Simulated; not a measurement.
# Tb, PBE: a self-consistent calculation at fixed positions

Program: an electronic-structure code (development build), plane waves with its own PAW datasets. The cell is a known structure type with other elements put in, at an estimated volume. It was generated, and needn't be a real material.

## Input

Lengths are in Å, energies in eV and positions fractional. Keys for the starting density, mixing and convergence are left out.

```yaml
crystal:
  lattice:
    - [-2.05273, 2.05273, 1.690116]
    - [2.05273, -2.05273, 1.690116]
    - [2.05273, 2.05273, -1.690116]
  atoms:
    - { symbol: Tb, position: [0.0, 0.0, 0.0] }
kpoints:
  mp_grid: { grid: [7, 7, 6], shift: [0.0, 0.0, 0.0] }
magnetization:
  spin_polarized: false
scf:
  occupations: { method: fermi_dirac }
  lower_state_search: "off"
hamiltonian:
  pseudopotentials: { kind: paw }
  xc: pbe
basis:
  ecutwfc: 420
```

## Result

- Free energy: -9938.6858 eV per cell, -9938.6858 eV per atom (its zero depends on the PAW datasets)
- Energy extrapolated to zero smearing: -9938.3195 eV per cell
- Valence electrons: 19
- k-points at the start of the run: 88
- Spin: not polarised

Electrons near each atom are the smooth valence density's integral over a sphere (radii in Å: Tb 1.40). The spheres may overlap, only waves up to 11 Å⁻¹ are summed, and the values aren't ionic charges.

| Atom | Electrons |
|---|---|
| Tb 1 | 16.98 |

Long-wave Fourier components of the smooth valence density, as its integral over the cell times exp(-iG·r), in electrons:

| h k l | d, Å | Re | Im |
|---|---|---|---|
| 0 0 1 | 2.903 | 11.3 | 0.00 |
| 1 -1 0 | 2.903 | 11.3 | 0.00 |
| 0 1 0 | 2.610 | 10.4 | 0.00 |
| 0 1 -1 | 2.610 | 10.4 | 0.00 |
| 1 0 0 | 2.610 | 10.4 | 0.00 |
| 1 0 -1 | 2.610 | 10.4 | 0.00 |
| 1 -1 1 | 2.053 | 8.08 | 0.00 |
| 1 -1 -1 | 2.053 | 8.08 | 0.00 |
| 1 1 -1 | 1.690 | 5.99 | 0.00 |
| 0 1 1 | 1.613 | 5.46 | 0.00 |
| 0 1 -2 | 1.613 | 5.46 | 0.00 |
| 1 0 1 | 1.613 | 5.46 | 0.00 |
| 1 0 -2 | 1.613 | 5.46 | 0.00 |
| 1 -2 0 | 1.613 | 5.46 | 0.00 |

This state isn't known to be the ground state.
